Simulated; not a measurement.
# La2O2Te, r2SCAN +U: a self-consistent calculation at fixed positions

Program: an electronic-structure code (development build), plane waves with its own PAW datasets. The cell matches entry 1534209 of the Crystallography Open Database, at 0.986 times its volume per atom.

## Input

Lengths are in Å, energies in eV and positions fractional. Keys for the starting density, mixing and convergence are left out.

```yaml
crystal:
  lattice:
    - [0.0, 4.094134, 0.0]
    - [4.094134, 0.0, 0.0]
    - [2.047067, 2.047067, -6.510001]
  atoms:
    - { symbol: La, position: [0.346, 0.346, 0.308] }
    - { symbol: La, position: [0.654, 0.654, 0.692] }
    - { symbol: O, position: [0.75, 0.25, 0.5] }
    - { symbol: O, position: [0.25, 0.75, 0.5] }
    - { symbol: Te, position: [0.0, 0.0, 0.0] }
kpoints:
  mp_grid: { grid: [5, 5, 3], shift: [0.5, 0.5, 0.0] }
magnetization:
  spin_polarized: false
scf:
  occupations: { method: fermi_dirac }
  lower_state_search: "off"
hamiltonian:
  pseudopotentials: { kind: paw }
  xc: r2scan
  hubbard:
    projectors: all-electron-ortho-atomic
    sites: [{ species: Te, l: p, u_eff: 7.8 }]
basis:
  ecutwfc: 500
```

## Result

- Free energy: -20669.0517 eV per cell, -4133.8103 eV per atom (its zero depends on the PAW datasets)
- Energy extrapolated to zero smearing: -20669.0517 eV per cell
- Valence electrons: 50
- k-points at the start of the run: 24
- Spin: not polarised

Electrons near each atom are the smooth valence density's integral over a sphere (radii in Å: La 1.40, O 0.95, Te 1.40). The spheres may overlap, only waves up to 11 Å⁻¹ are summed, and the values aren't ionic charges.

| Atom | Electrons |
|---|---|
| La 1 | 8.17 |
| La 2 | 8.17 |
| O 3 | 5.73 |
| O 4 | 5.73 |
| Te 5 | 14.44 |

Eigenvalues of the Hubbard occupation matrices (for one spin):

- Te 5 5p: 0.84 0.84 0.84

Long-wave Fourier components of the smooth valence density, as its integral over the cell times exp(-iG·r), in electrons:

| h k l | d, Å | Re | Im |
|---|---|---|---|
| 0 0 1 | 6.510 | -3.33 | 0.00 |
| 0 1 0 | 3.906 | 5.23 | 0.00 |
| 0 1 1 | 3.906 | 5.23 | 0.00 |
| 1 0 0 | 3.906 | 5.23 | 0.00 |
| 1 0 1 | 3.906 | 5.23 | 0.00 |
| 0 0 2 | 3.255 | 13.1 | 0.00 |
| 0 1 2 | 2.978 | 17.2 | 0.00 |
| 0 1 -1 | 2.978 | 17.2 | 0.00 |
| 1 0 2 | 2.978 | 17.2 | 0.00 |
| 1 0 -1 | 2.978 | 17.2 | 0.00 |
| 1 1 1 | 2.895 | 7.72 | 0.00 |
| 1 -1 0 | 2.895 | 7.72 | 0.00 |
| 1 1 0 | 2.645 | 14.4 | 0.00 |
| 1 1 2 | 2.645 | 14.4 | 0.00 |

This state isn't known to be the ground state.
